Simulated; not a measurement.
# CoSnSe6, PBE: a self-consistent calculation at fixed positions

Program: an electronic-structure code (development build), plane waves with its own PAW datasets. The cell is a known structure type with other elements put in, then strained and with its atoms displaced. It was generated, and needn't be a real material.

## Input

Lengths are in Å, energies in eV and positions fractional. Keys for the starting density, mixing and convergence are left out.

```yaml
crystal:
  lattice:
    - [3.242063, 5.661615, -0.015719]
    - [-3.03946, 5.544641, -0.073011]
    - [-3.055978, 1.763602, 5.6281]
  atoms:
    - { symbol: Co, position: [0.480798, 0.995301, 0.537354] }
    - { symbol: Sn, position: [0.01272, 0.983959, 0.972172] }
    - { symbol: Se, position: [0.390489, 0.562859, 0.225153] }
    - { symbol: Se, position: [0.040158, 0.163327, 0.207529] }
    - { symbol: Se, position: [0.784782, 0.78323, 0.22933] }
    - { symbol: Se, position: [0.591722, 0.460529, 0.716868] }
    - { symbol: Se, position: [0.941276, 0.87037, 0.752792] }
    - { symbol: Se, position: [0.178475, 0.208945, 0.749729] }
kpoints:
  mp_grid: { grid: [4, 4, 3], shift: [0.5, 0.5, 0.5] }
magnetization:
  spin_polarized: false
scf:
  occupations: { method: fermi_dirac }
  lower_state_search: "off"
hamiltonian:
  pseudopotentials: { kind: paw }
  xc: pbe
basis:
  ecutwfc: 420
```

## Result

- Free energy: -43954.6571 eV per cell, -5494.3321 eV per atom (its zero depends on the PAW datasets)
- Energy extrapolated to zero smearing: -43954.4925 eV per cell
- Valence electrons: 127
- k-points at the start of the run: 24
- Spin: not polarised

Electrons near each atom are the smooth valence density's integral over a sphere (radii in Å: Co 1.39, Sn 1.40, Se 1.40). The spheres may overlap, only waves up to 11 Å⁻¹ are summed, and the values aren't ionic charges.

| Atom | Electrons |
|---|---|
| Co 1 | 15.94 |
| Sn 2 | 13.53 |
| Se 3 | 14.98 |
| Se 4 | 14.87 |
| Se 5 | 14.71 |
| Se 6 | 14.81 |
| Se 7 | 15.37 |
| Se 8 | 15.05 |

Long-wave Fourier components of the smooth valence density, as its integral over the cell times exp(-iG·r), in electrons:

| h k l | d, Å | Re | Im |
|---|---|---|---|
| 0 0 1 | 5.670 | 1.56 | 6.08 |
| 1 1 0 | 5.345 | 8.85 | -6.19 |
| 1 0 0 | 5.301 | 9.31 | -1.40 |
| 0 1 1 | 5.105 | 13.0 | 9.22 |
| 1 1 1 | 4.642 | 21.5 | 2.87 |
| 1 0 -1 | 4.639 | 27.4 | -1.66 |
| 0 1 0 | 4.604 | 22.3 | 1.85 |
| 1 1 -1 | 3.414 | 22.4 | 0.23 |
| 1 0 1 | 3.392 | 27.3 | -0.39 |
| 0 1 2 | 3.301 | 19.4 | 1.33 |
| 2 1 0 | 3.262 | -8.71 | -1.97 |
| 1 2 1 | 3.158 | -14.6 | -1.32 |
| 1 -1 -1 | 3.139 | -4.81 | 1.77 |
| 0 1 -1 | 2.909 | -12.2 | -5.71 |

This state isn't known to be the ground state.
